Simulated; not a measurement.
# Cu2Ge3Bi6, revPBE: a self-consistent calculation at fixed positions

Program: an electronic-structure code (development build), plane waves with its own PAW datasets. The cell is a slab in vacuum. It was generated, and needn't be a real material.

## Input

Lengths are in Å, energies in eV and positions fractional. Keys for the starting density, mixing and convergence are left out.

```yaml
crystal:
  lattice:
    - [8.537659, 0.0, 0.0]
    - [-0.011293, 4.544131, 0.0]
    - [0.0, 0.0, 15.508321]
  atoms:
    - { symbol: Cu, position: [0.631648, 0.005404, 0.048787], spin: 1.0 }
    - { symbol: Cu, position: [0.10006, 0.983031, 0.212666], spin: 1.0 }
    - { symbol: Ge, position: [0.962853, 0.569242, 0.064102], spin: 0.0 }
    - { symbol: Ge, position: [0.442655, 0.496997, 0.164304], spin: 0.0 }
    - { symbol: Ge, position: [0.993135, 0.532152, 0.353192], spin: 0.0 }
    - { symbol: Bi, position: [0.764937, 0.562572, 0.235667], spin: 0.0 }
    - { symbol: Bi, position: [0.250601, 0.552044, 0.035004], spin: 0.0 }
    - { symbol: Bi, position: [0.296616, 0.549052, 0.323738], spin: 0.0 }
    - { symbol: Bi, position: [0.522964, 0.045218, 0.429844], spin: 0.0 }
    - { symbol: Bi, position: [0.509356, 0.923077, 0.253321], spin: 0.0 }
    - { symbol: Bi, position: [0.853732, 0.023131, 0.350885], spin: 0.0 }
kpoints:
  mp_grid: { grid: [2, 4, 1], shift: [0.5, 0.0, 0.0] }
magnetization:
  spin_polarized: true
scf:
  occupations: { method: gaussian, width: 0.0179 }
hamiltonian:
  pseudopotentials: { kind: paw }
  xc: revpbe
basis:
  ecutwfc: 420
```

## Result

- Free energy: -100588.3891 eV per cell, -9144.3990 eV per atom (its zero depends on the PAW datasets)
- Energy extrapolated to zero smearing: -100588.3881 eV per cell
- Valence electrons: 170
- k-points at the start of the run: 4
- Spin: collinear
- Total spin moment of the cell: about 0.5 μB

Electrons near each atom are the smooth valence density's integral over a sphere (radii in Å: Cu 1.40, Ge 1.40, Bi 1.40). The spheres may overlap, only waves up to 11 Å⁻¹ are summed, and the values aren't ionic charges. The spin moments are the program's own, from other spheres that don't overlap.

| Atom | Electrons | Spin moment, μB |
|---|---|---|
| Cu 1 | 17.92 | 0.03 |
| Cu 2 | 18.04 | 0.03 |
| Ge 3 | 12.62 | 0.04 |
| Ge 4 | 13.06 | 0.02 |
| Ge 5 | 13.12 | 0.02 |
| Bi 6 | 13.02 | 0.01 |
| Bi 7 | 12.92 | 0.01 |
| Bi 8 | 12.97 | 0.01 |
| Bi 9 | 12.85 | 0.03 |
| Bi 10 | 13.18 | 0.00 |
| Bi 11 | 13.07 | 0.00 |

Long-wave Fourier components of the smooth valence density, as its integral over the cell times exp(-iG·r), in electrons:

| h k l | d, Å | Re | Im |
|---|---|---|---|
| 0 0 1 | 15.508 | 20.6 | -115 |
| 1 0 0 | 8.538 | -5.46 | 2.16 |
| 0 0 2 | 7.754 | -19.9 | -0.73 |
| 1 0 1 | 7.479 | -1.21 | -4.58 |
| 1 0 -1 | 7.479 | -1.89 | -2.91 |
| 1 0 2 | 5.740 | -12.5 | 13.1 |
| 1 0 -2 | 5.740 | -4.75 | -2.95 |
| 0 0 3 | 5.169 | 29.4 | -14.2 |
| 0 1 0 | 4.544 | -0.08 | 19.7 |
| 1 0 3 | 4.422 | 22.9 | 8.39 |
| 1 0 -3 | 4.422 | 6.48 | 2.33 |
| 0 1 1 | 4.361 | 4.26 | 9.21 |
| 0 1 -1 | 4.361 | -26.3 | 7.97 |
| 2 0 0 | 4.269 | 21.8 | -4.64 |

This state isn't known to be the ground state.
